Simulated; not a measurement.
# Ca3Pt7Al2, r2SCAN: a self-consistent calculation at fixed positions

Program: an electronic-structure code (development build), plane waves with its own PAW datasets. The cell is a known structure type with other elements put in, at an estimated volume. It was generated, and needn't be a real material.

## Input

Lengths are in Å, energies in eV and positions fractional. Keys for the starting density, mixing and convergence are left out.

```yaml
crystal:
  lattice:
    - [5.469169, 0.0, 0.0]
    - [-2.734584, 4.73644, 0.0]
    - [-2.734584, 1.57881, 7.524063]
  atoms:
    - { symbol: Ca, position: [0.14405, 0.85595, 0.43215] }
    - { symbol: Ca, position: [0.85595, 0.14405, 0.56785] }
    - { symbol: Ca, position: [0.0, 0.0, 0.0] }
    - { symbol: Pt, position: [0.564, 0.436, 0.19626] }
    - { symbol: Pt, position: [0.564, 0.93174, 0.19626] }
    - { symbol: Pt, position: [0.06826, 0.436, 0.19626] }
    - { symbol: Pt, position: [0.436, 0.564, 0.80374] }
    - { symbol: Pt, position: [0.93174, 0.564, 0.80374] }
    - { symbol: Pt, position: [0.436, 0.06826, 0.80374] }
    - { symbol: Pt, position: [0.5, 0.5, 0.5] }
    - { symbol: Al, position: [0.331, 0.669, 0.993] }
    - { symbol: Al, position: [0.669, 0.331, 0.007] }
kpoints:
  mp_grid: { grid: [4, 4, 3], shift: [0.0, 0.0, 0.0] }
magnetization:
  spin_polarized: false
scf:
  occupations: { method: gaussian, width: 0.0598 }
  lower_state_search: "off"
hamiltonian:
  pseudopotentials: { kind: paw }
  xc: r2scan
basis:
  ecutwfc: 500
```

## Result

- Free energy: -94308.9634 eV per cell, -7859.0803 eV per atom (its zero depends on the PAW datasets)
- Energy extrapolated to zero smearing: -94308.9610 eV per cell
- Valence electrons: 162
- k-points at the start of the run: 17
- Spin: not polarised

Electrons near each atom are the smooth valence density's integral over a sphere (radii in Å: Ca 1.40, Pt 1.40, Al 1.40). The spheres may overlap, only waves up to 11 Å⁻¹ are summed, and the values aren't ionic charges.

| Atom | Electrons |
|---|---|
| Ca 1 | 8.47 |
| Ca 2 | 8.47 |
| Ca 3 | 8.61 |
| Pt 4 | 17.52 |
| Pt 5 | 17.52 |
| Pt 6 | 17.52 |
| Pt 7 | 17.52 |
| Pt 8 | 17.52 |
| Pt 9 | 17.52 |
| Pt 10 | 17.06 |
| Al 11 | 5.21 |
| Al 12 | 5.21 |

Long-wave Fourier components of the smooth valence density, as its integral over the cell times exp(-iG·r), in electrons:

| h k l | d, Å | Re | Im |
|---|---|---|---|
| 0 0 1 | 7.524 | 13.8 | 0.00 |
| 0 1 0 | 4.636 | -26.3 | 0.00 |
| 1 0 0 | 4.636 | -26.3 | 0.00 |
| 1 -1 -1 | 4.636 | -26.3 | 0.00 |
| 0 1 1 | 4.367 | -2.08 | 0.00 |
| 1 0 -1 | 4.367 | -2.08 | 0.00 |
| 1 -1 0 | 4.367 | -2.07 | 0.00 |
| 0 0 2 | 3.762 | -30.0 | 0.00 |
| 0 1 -1 | 3.628 | 7.80 | 0.00 |
| 1 -1 -2 | 3.628 | 7.78 | 0.00 |
| 1 0 1 | 3.628 | 7.80 | 0.00 |
| 0 1 2 | 3.268 | 2.68 | 0.00 |
| 1 0 -2 | 3.268 | 2.68 | 0.00 |
| 1 -1 1 | 3.268 | 2.67 | 0.00 |

This state isn't known to be the ground state.
